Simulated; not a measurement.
# Li4Co2Sn2S8, a composed functional: a self-consistent calculation at fixed positions

Program: an electronic-structure code (development build), plane waves with its own PAW datasets. The cell is strained, with displaced atoms. It was generated, and needn't be a real material.

## Input

Lengths are in Å, energies in eV and positions fractional. Keys for the starting density, mixing and convergence are left out.

```yaml
crystal:
  lattice:
    - [6.400882, 0.171702, 0.043031]
    - [0.181858, 6.891252, 0.107284]
    - [0.055541, 0.126842, 8.222102]
  atoms:
    - { symbol: Li, position: [0.294373, 0.141301, 0.450267] }
    - { symbol: Li, position: [0.791684, 0.837255, 0.950647] }
    - { symbol: Li, position: [0.312815, 0.662271, 0.203605] }
    - { symbol: Li, position: [0.818903, 0.360657, 0.723551] }
    - { symbol: Co, position: [0.783876, 0.341932, 0.186749] }
    - { symbol: Co, position: [0.287456, 0.672772, 0.702331] }
    - { symbol: Sn, position: [0.315019, 0.174142, 0.953556] }
    - { symbol: Sn, position: [0.796225, 0.831504, 0.45728] }
    - { symbol: S, position: [0.440695, 0.334634, 0.187343] }
    - { symbol: S, position: [0.928517, 0.661081, 0.705814] }
    - { symbol: S, position: [0.942315, 0.179954, 0.940452] }
    - { symbol: S, position: [0.43194, 0.797149, 0.470598] }
    - { symbol: S, position: [0.391702, 0.839747, 0.952446] }
    - { symbol: S, position: [0.89479, 0.171217, 0.419055] }
    - { symbol: S, position: [0.424092, 0.349796, 0.693137] }
    - { symbol: S, position: [0.913301, 0.6527, 0.207196] }
kpoints:
  mp_grid: { grid: [3, 3, 3], shift: [0.5, 0.0, 0.0] }
magnetization:
  spin_polarized: false
scf:
  occupations: { method: fermi_dirac }
  lower_state_search: "off"
hamiltonian:
  pseudopotentials: { kind: paw }
  xc: { exchange: { rpw86: 0.12, rpbe: 0.88 }, correlation: pbe }
basis:
  ecutwfc: 420
```

## Result

- Free energy: -30428.2898 eV per cell, -1901.7681 eV per atom (its zero depends on the PAW datasets)
- Energy extrapolated to zero smearing: -30427.9440 eV per cell
- Valence electrons: 122
- k-points at the start of the run: 14
- Spin: not polarised

Electrons near each atom are the smooth valence density's integral over a sphere (radii in Å: Li 1.40, Co 1.39, Sn 1.40, S 1.32). The spheres may overlap, only waves up to 11 Å⁻¹ are summed, and the values aren't ionic charges.

| Atom | Electrons |
|---|---|
| Li 1 | 2.57 |
| Li 2 | 2.63 |
| Li 3 | 2.77 |
| Li 4 | 2.96 |
| Co 5 | 16.49 |
| Co 6 | 16.44 |
| Sn 7 | 12.38 |
| Sn 8 | 12.31 |
| S 9 | 5.42 |
| S 10 | 5.39 |
| S 11 | 5.38 |
| S 12 | 5.44 |
| S 13 | 5.39 |
| S 14 | 5.30 |
| S 15 | 5.28 |
| S 16 | 5.31 |

Long-wave Fourier components of the smooth valence density, as its integral over the cell times exp(-iG·r), in electrons:

| h k l | d, Å | Re | Im |
|---|---|---|---|
| 0 0 1 | 8.219 | 2.06 | 0.91 |
| 0 1 0 | 6.881 | -6.96 | 1.02 |
| 1 0 0 | 6.394 | -1.72 | 0.84 |
| 0 1 1 | 5.357 | -18.4 | -24.2 |
| 0 1 -1 | 5.199 | 16.7 | -24.8 |
| 1 0 1 | 5.077 | 26.8 | -14.6 |
| 1 0 -1 | 5.017 | -32.6 | -1.93 |
| 1 1 0 | 4.813 | 8.00 | -1.61 |
| 1 -1 0 | 4.565 | -8.58 | -1.38 |
| 1 1 1 | 4.209 | -11.6 | -9.62 |
| 0 0 2 | 4.109 | -5.73 | -6.72 |
| 1 1 -1 | 4.099 | 6.26 | -12.4 |
| 1 -1 -1 | 4.010 | 4.70 | -13.7 |
| 1 -1 1 | 3.972 | -13.8 | -12.2 |

This state isn't known to be the ground state.
